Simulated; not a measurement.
# F4Cl4Sn4, revPBE: a self-consistent calculation at fixed positions

Program: an electronic-structure code (development build), plane waves with its own PAW datasets. The cell is a slab in vacuum. It was generated, and needn't be a real material.

## Input

Lengths are in Å, energies in eV and positions fractional. Keys for the starting density, mixing and convergence are left out.

```yaml
crystal:
  lattice:
    - [10.316653, 0.0, 0.0]
    - [-0.03132, 6.225892, 0.0]
    - [0.0, 0.0, 19.35981382]
  atoms:
    - { symbol: F, position: [0.51024, 0.399231, 0.44137514] }
    - { symbol: F, position: [0.017633, 0.093223, 0.55977322] }
    - { symbol: F, position: [0.97718, 0.911671, 0.43986064] }
    - { symbol: F, position: [0.470967, 0.58515, 0.55562944] }
    - { symbol: Cl, position: [0.868612, 0.400776, 0.43905381] }
    - { symbol: Cl, position: [0.369092, 0.100248, 0.56094619] }
    - { symbol: Cl, position: [0.63343, 0.885413, 0.44685743] }
    - { symbol: Cl, position: [0.132938, 0.612436, 0.56084627] }
    - { symbol: Sn, position: [0.099925, 0.206023, 0.44175618] }
    - { symbol: Sn, position: [0.583932, 0.281616, 0.55891419] }
    - { symbol: Sn, position: [0.412815, 0.707257, 0.44456892] }
    - { symbol: Sn, position: [0.912336, 0.789897, 0.55785159] }
kpoints:
  mp_grid: { grid: [2, 3, 1], shift: [0.5, 0.5, 0.0] }
magnetization:
  spin_polarized: false
scf:
  occupations: { method: gaussian, width: 0.1677 }
  lower_state_search: "off"
hamiltonian:
  pseudopotentials: { kind: paw }
  xc: revpbe
efield:
  axis: 3
  dipole_correction: true
  amplitude: -0.266
basis:
  ecutwfc: 420
```

## Result

- Free energy: -31696.6102 eV per cell, -2641.3842 eV per atom (its zero depends on the PAW datasets)
- Energy extrapolated to zero smearing: -31696.6102 eV per cell
- Valence electrons: 112
- k-points at the start of the run: 3
- Spin: not polarised

Electrons near each atom are the smooth valence density's integral over a sphere (radii in Å: F 0.96, Cl 1.28, Sn 1.40). The spheres may overlap, only waves up to 11 Å⁻¹ are summed, and the values aren't ionic charges.

| Atom | Electrons |
|---|---|
| F 1 | 6.66 |
| F 2 | 6.66 |
| F 3 | 6.64 |
| F 4 | 6.66 |
| Cl 5 | 6.14 |
| Cl 6 | 6.19 |
| Cl 7 | 6.18 |
| Cl 8 | 6.18 |
| Sn 9 | 11.86 |
| Sn 10 | 11.93 |
| Sn 11 | 11.96 |
| Sn 12 | 11.94 |

Long-wave Fourier components of the smooth valence density, as the integral over the cell of the density times exp(-iG·r), in electrons:

| h k l | d, Å | Re | Im |
|---|---|---|---|
| 0 0 1 | 19.360 | -103 | 0.52 |
| 1 0 0 | 10.316 | -0.68 | -1.57 |
| 0 0 2 | 9.680 | 78.8 | -0.77 |
| 1 0 1 | 9.104 | -0.27 | 1.24 |
| 1 0 -1 | 9.104 | 1.95 | 1.60 |
| 1 0 2 | 7.059 | 0.96 | -0.80 |
| 1 0 -2 | 7.059 | -3.41 | -1.26 |
| 0 0 3 | 6.453 | -45.1 | 0.64 |
| 0 1 0 | 6.226 | 0.68 | 0.03 |
| 0 1 1 | 5.927 | -0.75 | 0.29 |
| 0 1 -1 | 5.927 | -0.49 | -0.68 |
| 1 0 3 | 5.471 | -1.48 | 0.40 |
| 1 0 -3 | 5.471 | 4.82 | 0.57 |
| 1 -1 0 | 5.342 | 19.8 | -0.62 |

This state isn't known to be the ground state.
